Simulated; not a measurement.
# LuAu, a composed functional: a self-consistent calculation at fixed positions

Program: an electronic-structure code (development build), plane waves with its own PAW datasets. The cell is a known structure type with other elements put in, at an estimated volume. It was generated, and needn't be a real material.

## Input

Lengths are in Å, energies in eV and positions fractional. Keys for the starting density, mixing and convergence are left out.

```yaml
crystal:
  lattice:
    - [3.462532, 0.0, 0.0]
    - [0.0, 3.462532, 0.0]
    - [0.0, 0.0, 3.462532]
  atoms:
    - { symbol: Lu, position: [0.5, 0.5, 0.5] }
    - { symbol: Au, position: [0.0, 0.0, 0.0] }
kpoints:
  mp_grid: { grid: [3, 3, 3], shift: [0, 0, 0] }
magnetization:
  spin_polarized: false
scf:
  occupations: { method: fermi_dirac, width: 0.064 }
hamiltonian:
  pseudopotentials: { kind: paw }
  xc:
    exchange: pbe
    correlation: pbe
    exx: { coeff: 0.444, omega: 0.223 }
basis:
  ecutwfc: 420
```

## Result

The hybrid ran on the mesh above. Its free energy and density were then corrected to a 5×5×5 mesh, by adding the change that a PBE run showed between the two meshes.

- Free energy: -27888.1217 eV per cell, -13944.0609 eV per atom (its zero depends on the PAW datasets)
- Valence electrons: 44
- k-points at the start of the run: 4
- Spin: not polarised

Electrons near each atom are the smooth valence density's integral over a sphere (radii in Å: Lu 1.40, Au 1.40). The spheres may overlap, only waves up to 11 Å⁻¹ are summed, and the values aren't ionic charges.

| Atom | Electrons |
|---|---|
| Lu 1 | 22.85 |
| Au 2 | 18.05 |

Long-wave Fourier components of the smooth valence density, as its integral over the cell times exp(-iG·r), in electrons:

| h k l | d, Å | Re | Im |
|---|---|---|---|
| 0 0 1 | 3.462 | -5.31 | 0.00 |
| 0 1 0 | 3.462 | -5.31 | 0.00 |
| 1 0 0 | 3.462 | -5.31 | 0.00 |
| 0 1 1 | 2.448 | 24.4 | 0.00 |
| 0 1 -1 | 2.448 | 24.4 | 0.00 |
| 1 0 1 | 2.448 | 24.4 | 0.00 |
| 1 0 -1 | 2.448 | 24.4 | 0.00 |
| 1 1 0 | 2.448 | 24.4 | 0.00 |
| 1 -1 0 | 2.448 | 24.4 | 0.00 |
| 1 1 1 | 1.999 | -5.68 | 0.00 |
| 1 1 -1 | 1.999 | -5.68 | 0.00 |
| 1 -1 1 | 1.999 | -5.68 | 0.00 |
| 1 -1 -1 | 1.999 | -5.68 | 0.00 |
| 0 0 2 | 1.731 | 15.9 | 0.00 |

A later search on this cell and these settings reached a state 11 meV per atom lower, so the state above isn't the ground state.
